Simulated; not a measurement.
# RbScSe2, PBE: a self-consistent calculation at fixed positions

Program: an electronic-structure code (development build), plane waves with its own PAW datasets. The cell is a known structure type with other elements put in, then strained and with its atoms displaced. It was generated, and needn't be a real material.

## Input

Lengths are in Å, energies in eV and positions fractional. Keys for the starting density, mixing and convergence are left out.

```yaml
crystal:
  lattice:
    - [1.930694, 3.3606, 0.008264]
    - [-1.930512, 3.360495, 0.05413]
    - [-0.090503, -2.169329, 7.497091]
  atoms:
    - { symbol: Rb, position: [0.025427, 0.985773, 0.001165] }
    - { symbol: Sc, position: [0.512316, 0.493004, 0.506962] }
    - { symbol: Se, position: [0.275363, 0.17966, 0.68896] }
    - { symbol: Se, position: [0.74051, 0.773551, 0.314315] }
kpoints:
  mp_grid: { grid: [5, 5, 3], shift: [0.5, 0.0, 0.0] }
magnetization:
  spin_polarized: false
scf:
  occupations: { method: fermi_dirac }
  lower_state_search: "off"
hamiltonian:
  pseudopotentials: { kind: paw }
  xc: pbe
basis:
  ecutwfc: 420
```

## Result

- Free energy: -16347.2181 eV per cell, -4086.8045 eV per atom (its zero depends on the PAW datasets)
- Energy extrapolated to zero smearing: -16347.2181 eV per cell
- Valence electrons: 52
- k-points at the start of the run: 38
- Spin: not polarised

Electrons near each atom are the smooth valence density's integral over a sphere (radii in Å: Rb 1.40, Sc 1.40, Se 1.40). The spheres may overlap, only waves up to 11 Å⁻¹ are summed, and the values aren't ionic charges.

| Atom | Electrons |
|---|---|
| Rb 1 | 7.53 |
| Sc 2 | 9.68 |
| Se 3 | 15.25 |
| Se 4 | 15.21 |

Long-wave Fourier components of the smooth valence density, as its integral over the cell times exp(-iG·r), in electrons:

| h k l | d, Å | Re | Im |
|---|---|---|---|
| 0 0 1 | 7.515 | -13.6 | 0.48 |
| 0 0 2 | 3.758 | -4.97 | -0.36 |
| 0 1 0 | 3.325 | 4.64 | 1.12 |
| 1 1 -1 | 3.314 | 2.71 | 0.16 |
| 1 0 0 | 3.306 | -4.68 | -0.10 |
| 1 1 0 | 3.237 | -11.3 | -2.75 |
| 1 0 -1 | 3.219 | -8.90 | -0.12 |
| 0 1 -1 | 3.182 | -11.3 | -2.55 |
| 0 1 1 | 2.917 | 26.6 | 2.60 |
| 1 0 1 | 2.864 | 30.3 | -2.61 |
| 1 1 -2 | 2.863 | 27.3 | 2.16 |
| 1 1 1 | 2.719 | 8.99 | 1.14 |
| 1 0 -2 | 2.703 | 13.7 | -1.04 |
| 0 1 -2 | 2.650 | 7.20 | 1.22 |

This state isn't known to be the ground state.
